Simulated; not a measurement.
# Ge2O10Li2Ta2, PBE: a self-consistent calculation at fixed positions

Program: an electronic-structure code (development build), plane waves with its own PAW datasets. The cell matches entry 1535358 of the Crystallography Open Database, at 0.989 times its volume per atom.

## Input

Lengths are in Å, energies in eV and positions fractional. Keys for the starting density, mixing and convergence are left out.

```yaml
crystal:
  lattice:
    - [3.780539, 4.050044, 0.0]
    - [3.780539, -4.050044, 0.0]
    - [3.689685, 0.0, -6.508237]
  atoms:
    - { symbol: Ge, position: [0.3603, 0.6397, 0.75] }
    - { symbol: Ge, position: [0.6397, 0.3603, 0.25] }
    - { symbol: O, position: [0.7018, 0.6972, 0.6474] }
    - { symbol: O, position: [0.3028, 0.2982, 0.8526] }
    - { symbol: O, position: [0.2982, 0.3028, 0.3526] }
    - { symbol: O, position: [0.6972, 0.7018, 0.1474] }
    - { symbol: O, position: [0.2398, 0.7666, 0.9359] }
    - { symbol: O, position: [0.2334, 0.7602, 0.5641] }
    - { symbol: O, position: [0.7602, 0.2334, 0.0641] }
    - { symbol: O, position: [0.7666, 0.2398, 0.4359] }
    - { symbol: O, position: [0.0688, 0.9312, 0.25] }
    - { symbol: O, position: [0.9312, 0.0688, 0.75] }
    - { symbol: Li, position: [0.292, 0.708, 0.25] }
    - { symbol: Li, position: [0.708, 0.292, 0.75] }
    - { symbol: Ta, position: [0.0, 0.0, 0.0] }
    - { symbol: Ta, position: [0.0, 0.0, 0.5] }
kpoints:
  mp_grid: { grid: [4, 4, 3], shift: [0.5, 0.5, 0.0] }
magnetization:
  spin_polarized: false
scf:
  occupations: { method: methfessel_paxton, width: 0.2967 }
  lower_state_search: "off"
hamiltonian:
  pseudopotentials: { kind: paw }
  xc: pbe
basis:
  ecutwfc: 420
```

## Result

- Free energy: -34550.1497 eV per cell, -2159.3844 eV per atom (its zero depends on the PAW datasets)
- Energy extrapolated to zero smearing: -34550.1497 eV per cell
- Valence electrons: 120
- k-points at the start of the run: 16
- Spin: not polarised

Electrons near each atom are the smooth valence density's integral over a sphere (radii in Å: Ge 1.40, O 0.95, Li 1.40, Ta 1.40). The spheres may overlap, only waves up to 11 Å⁻¹ are summed, and the values aren't ionic charges.

| Atom | Electrons |
|---|---|
| Ge 1 | 15.19 |
| Ge 2 | 15.19 |
| O 3 | 5.83 |
| O 4 | 5.83 |
| O 5 | 5.83 |
| O 6 | 5.83 |
| O 7 | 5.83 |
| O 8 | 5.83 |
| O 9 | 5.83 |
| O 10 | 5.83 |
| O 11 | 5.85 |
| O 12 | 5.85 |
| Li 13 | 3.32 |
| Li 14 | 3.32 |
| Ta 15 | 11.95 |
| Ta 16 | 11.95 |

Long-wave Fourier components of the smooth valence density, as its integral over the cell times exp(-iG·r), in electrons:

| h k l | d, Å | Re | Im |
|---|---|---|---|
| 0 1 0 | 5.106 | 8.10 | 0.00 |
| 1 0 0 | 5.106 | 8.10 | 0.00 |
| 0 1 1 | 5.069 | -16.8 | 0.00 |
| 1 0 1 | 5.069 | 16.8 | 0.00 |
| 1 -1 0 | 4.050 | 16.3 | 0.00 |
| 1 -1 1 | 3.439 | -23.6 | 0.00 |
| 1 -1 -1 | 3.439 | 23.6 | 0.00 |
| 0 1 -1 | 3.430 | 15.7 | 0.00 |
| 1 0 -1 | 3.430 | -15.7 | 0.00 |
| 0 1 2 | 3.396 | 40.0 | 0.00 |
| 1 0 2 | 3.396 | 40.0 | 0.00 |
| 1 1 0 | 3.289 | 50.9 | 0.00 |
| 0 0 2 | 3.254 | -11.4 | 0.00 |
| 1 1 2 | 3.249 | -12.1 | 0.00 |

This state isn't known to be the ground state.
